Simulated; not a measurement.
# Au2F12Y, PBE: a self-consistent calculation at fixed positions

Program: an electronic-structure code (development build), plane waves with its own PAW datasets. The cell is a slab in vacuum. It was generated, and needn't be a real material.

## Input

Lengths are in Å, energies in eV and positions fractional. Keys for the starting density, mixing and convergence are left out.

```yaml
crystal:
  lattice:
    - [4.905918, 0.0, 0.0]
    - [0.066148, -4.836139, 0.0]
    - [0.0, 0.0, 23.32402384]
  atoms:
    - { symbol: Au, position: [0.00042, 0.415502, 0.6348892] }
    - { symbol: Au, position: [0.496446, 0.931372, 0.44159079] }
    - { symbol: F, position: [0.756847, 0.671089, 0.62693752] }
    - { symbol: F, position: [0.222394, 0.689838, 0.44341917] }
    - { symbol: F, position: [0.27435, 0.142818, 0.6263799] }
    - { symbol: F, position: [0.779483, 0.212197, 0.44025209] }
    - { symbol: F, position: [0.008312, 0.439583, 0.55688626] }
    - { symbol: F, position: [0.481814, 0.966574, 0.51810791] }
    - { symbol: F, position: [0.947065, 0.481338, 0.37048945] }
    - { symbol: F, position: [0.441592, 0.960435, 0.36460362] }
    - { symbol: "Y", position: [0.014798, 0.938198, 0.53164279] }
    - { symbol: F, position: [0.739081, 0.177067, 0.63539638] }
    - { symbol: F, position: [0.759554, 0.68113, 0.43260234] }
    - { symbol: F, position: [0.252138, 0.687271, 0.6320941] }
    - { symbol: F, position: [0.224909, 0.216651, 0.44104859] }
kpoints:
  mp_grid: { grid: [4, 4, 1], shift: [0.5, 0.0, 0.0] }
magnetization:
  spin_polarized: false
scf:
  occupations: { method: fermi_dirac }
hamiltonian:
  pseudopotentials: { kind: paw }
  xc: pbe
basis:
  ecutwfc: 420
efield:
  axis: 3
  dipole_correction: true
```

## Result

- Free energy: -39827.5740 eV per cell, -2655.1716 eV per atom (its zero depends on the PAW datasets)
- Energy extrapolated to zero smearing: -39827.4427 eV per cell
- Valence electrons: 133
- k-points at the start of the run: 8
- Spin: not polarised

Electrons near each atom are the smooth valence density's integral over a sphere (radii in Å: Au 1.40, F 0.96, Y 1.40). The spheres may overlap, only waves up to 11 Å⁻¹ are summed, and the values aren't ionic charges.

| Atom | Electrons |
|---|---|
| Au 1 | 20.00 |
| Au 2 | 19.77 |
| F 3 | 6.88 |
| F 4 | 6.78 |
| F 5 | 6.74 |
| F 6 | 6.66 |
| F 7 | 6.85 |
| F 8 | 6.86 |
| F 9 | 6.42 |
| F 10 | 6.68 |
| Y 11 | 8.47 |
| F 12 | 6.86 |
| F 13 | 6.79 |
| F 14 | 6.79 |
| F 15 | 6.70 |

Long-wave Fourier components of the smooth valence density, as its integral over the cell times exp(-iG·r), in electrons:

| h k l | d, Å | Re | Im |
|---|---|---|---|
| 0 0 1 | 23.324 | -108 | 12.3 |
| 0 0 2 | 11.662 | 49.0 | -10.6 |
| 0 0 3 | 7.775 | 10.1 | -7.71 |
| 0 0 4 | 5.831 | -39.3 | 31.8 |
| 1 0 0 | 4.905 | 10.3 | -2.34 |
| 0 1 0 | 4.836 | 6.74 | 1.18 |
| 1 0 1 | 4.800 | -5.38 | 19.9 |
| 1 0 -1 | 4.800 | -6.17 | -15.1 |
| 0 1 1 | 4.735 | -1.90 | -15.7 |
| 0 1 -1 | 4.735 | -18.1 | 9.84 |
| 0 0 5 | 4.665 | 32.2 | -45.5 |
| 1 0 2 | 4.522 | -5.27 | -28.7 |
| 1 0 -2 | 4.522 | -3.30 | 23.5 |
| 0 1 2 | 4.467 | 5.67 | 24.8 |

This state isn't known to be the ground state.
